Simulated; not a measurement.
# K2NiBr2, a composed functional: a self-consistent calculation at fixed positions

Program: an electronic-structure code (development build), plane waves with its own PAW datasets. The cell is a known structure type with other elements put in, at an estimated volume. It was generated, and needn't be a real material.

## Input

Lengths are in Å, energies in eV and positions fractional. Keys for the starting density, mixing and convergence are left out.

```yaml
crystal:
  lattice:
    - [0.0, 4.53871312, 0.0]
    - [4.53871312, 0.0, 0.0]
    - [2.26935706, 2.26935706, -7.37070136]
  atoms:
    - { symbol: K, position: [0.6574, 0.6574, 0.6852], spin: 0.0 }
    - { symbol: K, position: [0.3426, 0.3426, 0.3148], spin: 0.0 }
    - { symbol: Ni, position: [0.0, 0.0, 0.0], spin: 2.0 }
    - { symbol: Br, position: [0.8686, 0.8686, 0.2628], spin: 0.0 }
    - { symbol: Br, position: [0.1314, 0.1314, 0.7372], spin: 0.0 }
kpoints:
  mp_grid: { grid: [3, 3, 1], shift: [0, 0, 0] }
magnetization:
  spin_polarized: true
scf:
  occupations: { method: fermi_dirac }
hamiltonian:
  pseudopotentials: { kind: paw }
  xc: { exchange: pbesol, correlation: pbesol, exx: { coeff: 0.099 } }
basis:
  ecutwfc: 420
```

## Result

The hybrid ran on the mesh above. Its free energy and density were then corrected to a 4×4×3 mesh, by adding the change that a PBEsol run showed between the two meshes.

- Free energy: -14334.0264 eV per cell, -2866.8053 eV per atom (its zero depends on the PAW datasets)
- Valence electrons: 50
- k-points at the start of the run: 4
- Spin: collinear, with every site's spin moment under 0.01 μB

Electrons near each atom are the smooth valence density's integral over a sphere (radii in Å: K 1.40, Ni 1.38, Br 1.40). The spheres may overlap, only waves up to 11 Å⁻¹ are summed, and the values aren't ionic charges.

| Atom | Electrons |
|---|---|
| K 1 | 7.83 |
| K 2 | 7.83 |
| Ni 3 | 18.59 |
| Br 4 | 6.65 |
| Br 5 | 6.65 |

Long-wave Fourier components of the smooth valence density, as its integral over the cell times exp(-iG·r), in electrons:

| h k l | d, Å | Re | Im |
|---|---|---|---|
| 0 0 1 | 7.371 | 10.0 | 0.00 |
| 0 1 0 | 4.338 | 14.8 | 0.00 |
| 0 1 1 | 4.338 | 14.8 | 0.00 |
| 1 0 0 | 4.338 | 14.8 | 0.00 |
| 1 0 1 | 4.338 | 14.8 | 0.00 |
| 0 0 2 | 3.685 | -0.91 | 0.00 |
| 0 1 2 | 3.334 | 19.8 | 0.00 |
| 0 1 -1 | 3.334 | 19.8 | 0.00 |
| 1 0 2 | 3.334 | 19.8 | 0.00 |
| 1 0 -1 | 3.334 | 19.8 | 0.00 |
| 1 -1 0 | 3.209 | 31.2 | 0.00 |
| 1 1 1 | 3.209 | 31.2 | 0.00 |
| 1 1 0 | 2.942 | 9.07 | 0.00 |
| 1 1 2 | 2.942 | 9.07 | 0.00 |

This state isn't known to be the ground state.
